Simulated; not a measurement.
# LaCu5, PBE0: a self-consistent calculation at fixed positions

Program: an electronic-structure code (development build), plane waves with its own PAW datasets. The cell is a known structure type with other elements put in, at an estimated volume. It was generated, and needn't be a real material.

## Input

Lengths are in Å, energies in eV and positions fractional. Keys for the starting density, mixing and convergence are left out.

```yaml
crystal:
  lattice:
    - [5.250266, 0.0, 0.0]
    - [-2.625133, 4.546868, 0.0]
    - [0.0, 0.0, 4.089817]
  atoms:
    - { symbol: La, position: [0.0, 0.0, 0.0] }
    - { symbol: Cu, position: [0.3333, 0.6667, 0.0], spin: 1.0 }
    - { symbol: Cu, position: [0.6666, 0.3333, 0.0], spin: 1.0 }
    - { symbol: Cu, position: [0.5, 0.0, 0.5], spin: 1.0 }
    - { symbol: Cu, position: [0.5, 0.5, 0.5], spin: 1.0 }
    - { symbol: Cu, position: [0.0, 0.5, 0.5], spin: 1.0 }
kpoints:
  mp_grid: { grid: [2, 2, 3], shift: [0, 0, 0] }
magnetization:
  spin_polarized: true
scf:
  occupations: { method: gaussian, width: 0.1821 }
hamiltonian:
  pseudopotentials: { kind: paw }
  xc: pbe0
basis:
  ecutwfc: 420
```

## Result

The hybrid ran on the mesh above. Its density was then corrected to a 4×4×5 mesh, by adding the change that a PBE run showed between the two meshes.

- Free energy: -39375.1008 eV per cell, -6562.5168 eV per atom (its zero depends on the PAW datasets)
- Energy extrapolated to zero smearing: -39375.1007 eV per cell
- Valence electrons: 106
- k-points at the start of the run: 6
- Spin: collinear
- Total spin moment of the cell: about 0.2 μB

Electrons near each atom are the smooth valence density's integral over a sphere (radii in Å: La 1.40, Cu 1.40). The spheres may overlap, only waves up to 11 Å⁻¹ are summed, and the values aren't ionic charges. The spin moments are the program's own, from other spheres that don't overlap.

| Atom | Electrons | Spin moment, μB |
|---|---|---|
| La 1 | 8.09 | 0.01 |
| Cu 2 | 18.66 | 0.00 |
| Cu 3 | 18.66 | 0.00 |
| Cu 4 | 18.66 | 0.04 |
| Cu 5 | 18.65 | 0.02 |
| Cu 6 | 18.65 | 0.02 |

Long-wave Fourier components of the smooth valence density, as its integral over the cell times exp(-iG·r), in electrons:

| h k l | d, Å | Re | Im |
|---|---|---|---|
| 0 1 0 | 4.547 | -27.0 | 0.00 |
| 1 0 0 | 4.547 | -27.0 | -0.01 |
| 1 -1 0 | 4.547 | -27.0 | -0.01 |
| 0 0 1 | 4.090 | -10.2 | 0.00 |
| 0 1 1 | 3.041 | 4.07 | 0.00 |
| 0 1 -1 | 3.041 | 4.07 | 0.00 |
| 1 0 1 | 3.041 | 4.06 | 0.00 |
| 1 0 -1 | 3.041 | 4.06 | 0.00 |
| 1 -1 1 | 3.041 | 4.06 | 0.00 |
| 1 -1 -1 | 3.041 | 4.06 | 0.00 |
| 1 1 0 | 2.625 | 16.7 | 0.01 |
| 1 -2 0 | 2.625 | 16.7 | 0.01 |
| 2 -1 0 | 2.625 | 16.7 | 0.02 |
| 0 2 0 | 2.273 | 27.2 | 0.00 |

This state isn't known to be the ground state.
